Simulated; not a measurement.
# Fe4Yb2, PBE: a self-consistent calculation at fixed positions

Program: an electronic-structure code (development build), plane waves with its own PAW datasets. The cell is disordered. It was generated, and needn't be a real material.

## Input

Lengths are in Å, energies in eV and positions fractional. Keys for the starting density, mixing and convergence are left out.

```yaml
crystal:
  lattice:
    - [4.316444, -0.30252, 0.314362]
    - [0.111965, 4.708632, 0.802164]
    - [-0.344663, 0.02884, 5.243624]
  atoms:
    - { symbol: Fe, position: [0.546632, 0.367301, 0.719157] }
    - { symbol: Fe, position: [0.835894, 0.685105, 0.934287] }
    - { symbol: Fe, position: [0.439655, 0.115884, 0.129509] }
    - { symbol: Fe, position: [0.374082, 0.863027, 0.756331] }
    - { symbol: Yb, position: [0.892308, 0.03902, 0.471195] }
    - { symbol: Yb, position: [0.26261, 0.583207, 0.292592] }
kpoints:
  mp_grid: { grid: [4, 4, 4], shift: [0.5, 0.5, 0.0] }
magnetization:
  spin_polarized: false
scf:
  occupations: { method: fermi_dirac }
  lower_state_search: "off"
hamiltonian:
  pseudopotentials: { kind: paw }
  xc: pbe
basis:
  ecutwfc: 420
```

## Result

- Free energy: -45506.1897 eV per cell, -7584.3650 eV per atom (its zero depends on the PAW datasets)
- Energy extrapolated to zero smearing: -45505.8868 eV per cell
- Valence electrons: 112
- k-points at the start of the run: 32
- Spin: not polarised

Electrons near each atom are the smooth valence density's integral over a sphere (radii in Å: Fe 1.40, Yb 1.40). The spheres may overlap, only waves up to 11 Å⁻¹ are summed, and the values aren't ionic charges.

| Atom | Electrons |
|---|---|
| Fe 1 | 15.73 |
| Fe 2 | 15.60 |
| Fe 3 | 15.67 |
| Fe 4 | 15.83 |
| Yb 5 | 22.31 |
| Yb 6 | 22.34 |

Long-wave Fourier components of the smooth valence density, as its integral over the cell times exp(-iG·r), in electrons:

| h k l | d, Å | Re | Im |
|---|---|---|---|
| 0 0 1 | 5.177 | -5.24 | -0.19 |
| 0 1 0 | 4.704 | 6.69 | 8.86 |
| 1 0 0 | 4.336 | -14.3 | -6.39 |
| 0 1 1 | 3.824 | -12.8 | 12.2 |
| 1 0 1 | 3.345 | -30.1 | -11.0 |
| 1 0 -1 | 3.304 | 3.98 | 9.49 |
| 1 -1 0 | 3.245 | -2.15 | -1.13 |
| 0 1 -1 | 3.217 | -5.73 | 5.59 |
| 1 1 0 | 3.134 | 13.2 | 20.8 |
| 1 -1 -1 | 2.895 | -28.3 | -34.3 |
| 1 1 1 | 2.841 | -14.2 | -5.58 |
| 1 -1 1 | 2.624 | 14.2 | -23.3 |
| 0 0 2 | 2.588 | -12.4 | 7.02 |
| 1 1 -1 | 2.545 | -52.7 | -9.01 |

This state isn't known to be the ground state.
